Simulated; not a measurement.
# LaAg2In, r2SCAN: a self-consistent calculation at fixed positions

Program: an electronic-structure code (development build), plane waves with its own PAW datasets. The cell is a crystal's, with a point defect. It was generated, and needn't be a real material.

## Input

Lengths are in Å, energies in eV and positions fractional. Keys for the starting density, mixing and convergence are left out.

```yaml
crystal:
  lattice:
    - [0.044742, 3.65851, 3.647992]
    - [3.677458, 0.005022, 3.687712]
    - [3.648947, 3.66972, 0.033533]
  atoms:
    - { symbol: La, position: [0.202856, 0.265765, 0.267987] }
    - { symbol: Ag, position: [0.739077, 0.719147, 0.750435] }
    - { symbol: In, position: [0.008793, 0.958655, 0.060183] }
    - { symbol: Ag, position: [0.477713, 0.485945, 0.54082] }
kpoints:
  mp_grid: { grid: [4, 4, 4], shift: [0.0, 0.5, 0.0] }
magnetization:
  spin_polarized: false
scf:
  occupations: { method: fermi_dirac }
  lower_state_search: "off"
hamiltonian:
  pseudopotentials: { kind: paw }
  xc: r2scan
basis:
  ecutwfc: 500
```

## Result

- Free energy: -27085.2135 eV per cell, -6771.3034 eV per atom (its zero depends on the PAW datasets)
- Energy extrapolated to zero smearing: -27085.1754 eV per cell
- Valence electrons: 62
- k-points at the start of the run: 32
- Spin: not polarised

Electrons near each atom are the smooth valence density's integral over a sphere (radii in Å: La 1.40, Ag 1.40, In 1.40). The spheres may overlap, only waves up to 11 Å⁻¹ are summed, and the values aren't ionic charges.

| Atom | Electrons |
|---|---|
| La 1 | 8.24 |
| Ag 2 | 17.99 |
| In 3 | 11.54 |
| Ag 4 | 18.06 |

Long-wave Fourier components of the smooth valence density, as the integral over the cell of the density times exp(-iG·r), in electrons:

| h k l | d, Å | Re | Im |
|---|---|---|---|
| 1 1 1 | 4.248 | -2.41 | -9.82 |
| 0 1 0 | 4.240 | -9.55 | 9.95 |
| 0 0 1 | 4.196 | -6.50 | 9.47 |
| 1 0 0 | 4.179 | -4.76 | 6.68 |
| 1 0 1 | 3.662 | 2.75 | -7.30 |
| 1 1 0 | 3.651 | 3.58 | 0.29 |
| 0 1 1 | 3.640 | 3.67 | -5.03 |
| 1 2 1 | 2.604 | 30.8 | 6.13 |
| 0 1 -1 | 2.587 | 29.7 | 9.89 |
| 1 1 2 | 2.587 | 30.0 | -3.80 |
| 2 1 1 | 2.583 | 30.7 | 4.44 |
| 1 -1 0 | 2.576 | 31.0 | -1.73 |
| 1 0 -1 | 2.552 | 29.9 | 8.22 |
| 1 2 0 | 2.214 | -0.22 | -7.06 |

This state isn't known to be the ground state.
